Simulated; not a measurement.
# Rb2F6Co2, PBE +U: a self-consistent calculation at fixed positions

Program: an electronic-structure code (development build), plane waves with its own PAW datasets. The cell is a known structure type with other elements put in, at an estimated volume. It was generated, and needn't be a real material.

## Input

Lengths are in Å, energies in eV and positions fractional. Keys for the starting density, mixing and convergence are left out.

```yaml
crystal:
  lattice:
    - [4.15745623, 4.15745623, 0.0]
    - [0.0, 4.15745623, 4.15745623]
    - [4.15745623, 0.0, 4.15745623]
  atoms:
    - { symbol: Rb, position: [0.0, 0.0, 0.0] }
    - { symbol: Rb, position: [0.5, 0.5, 0.5] }
    - { symbol: F, position: [0.0, 0.5, 0.5] }
    - { symbol: F, position: [0.5, 0.0, 0.0] }
    - { symbol: F, position: [0.0, 0.5, 0.0] }
    - { symbol: F, position: [0.5, 0.0, 0.5] }
    - { symbol: F, position: [0.0, 0.0, 0.5] }
    - { symbol: F, position: [0.5, 0.5, 0.0] }
    - { symbol: Co, position: [0.25, 0.25, 0.25], spin: 0.9 }
    - { symbol: Co, position: [0.75, 0.75, 0.75], spin: -0.9 }
kpoints:
  mp_grid: { grid: [4, 4, 4], shift: [0.0, 0.0, 0.0] }
magnetization:
  spin_polarized: true
scf:
  occupations: { method: cold, width: 0.0577 }
hamiltonian:
  pseudopotentials: { kind: paw }
  xc: pbe
  hubbard:
    projectors: all-electron-ortho-atomic
    sites:
      - { species: Co, l: d, u_eff: 5.88 }
      - { species: F, l: p, u_eff: 0.0 }
    v: [{ species: [Co, F], l: [d, p], v: 1.25, r_cut: 2.494 }]
basis:
  ecutwfc: 420
```

## Result

- Free energy: -21641.2616 eV per cell, -2164.1262 eV per atom (its zero depends on the PAW datasets)
- Energy extrapolated to zero smearing: -21641.2616 eV per cell
- Valence electrons: 94
- k-points at the start of the run: 36 (the crystal's symmetry wasn't imposed)
- Spin: collinear
- Total spin moment of the cell: about 0.0 μB

Electrons near each atom are the smooth valence density's integral over a sphere (radii in Å: Rb 1.40, F 0.96, Co 1.39). The spheres may overlap, only waves up to 11 Å⁻¹ are summed, and the values aren't ionic charges. The spin moments are the program's own, from other spheres that don't overlap.

| Atom | Electrons | Spin moment, μB |
|---|---|---|
| Rb 1 | 7.49 | 0.00 |
| Rb 2 | 7.49 | 0.00 |
| F 3 | 6.72 | 0.00 |
| F 4 | 6.72 | 0.00 |
| F 5 | 6.72 | 0.00 |
| F 6 | 6.72 | 0.00 |
| F 7 | 6.72 | 0.00 |
| F 8 | 6.72 | 0.00 |
| Co 9 | 16.19 | 2.62 |
| Co 10 | 16.19 | -2.62 |

Long-wave Fourier components of the smooth valence density, as its integral over the cell times exp(-iG·r), in electrons:

| h k l | d, Å | Re | Im |
|---|---|---|---|
| 0 1 1 | 4.157 | -28.9 | 0.00 |
| 1 0 1 | 4.157 | -29.0 | 0.00 |
| 1 1 0 | 4.157 | -29.0 | 0.00 |
| 0 1 -1 | 2.940 | 21.8 | 0.00 |
| 1 0 -1 | 2.940 | 21.7 | 0.00 |
| 1 1 2 | 2.940 | 21.7 | 0.00 |
| 1 -1 0 | 2.940 | 21.7 | 0.00 |
| 1 2 1 | 2.940 | 21.7 | 0.00 |
| 2 1 1 | 2.940 | 21.7 | 0.00 |
| 0 1 2 | 2.507 | 0.00 | -0.07 |
| 0 2 1 | 2.507 | 0.00 | 0.07 |
| 1 0 2 | 2.507 | 0.00 | -0.03 |
| 1 1 -1 | 2.507 | 0.00 | 0.03 |
| 1 2 0 | 2.507 | 0.00 | 0.03 |

This state isn't known to be the ground state.
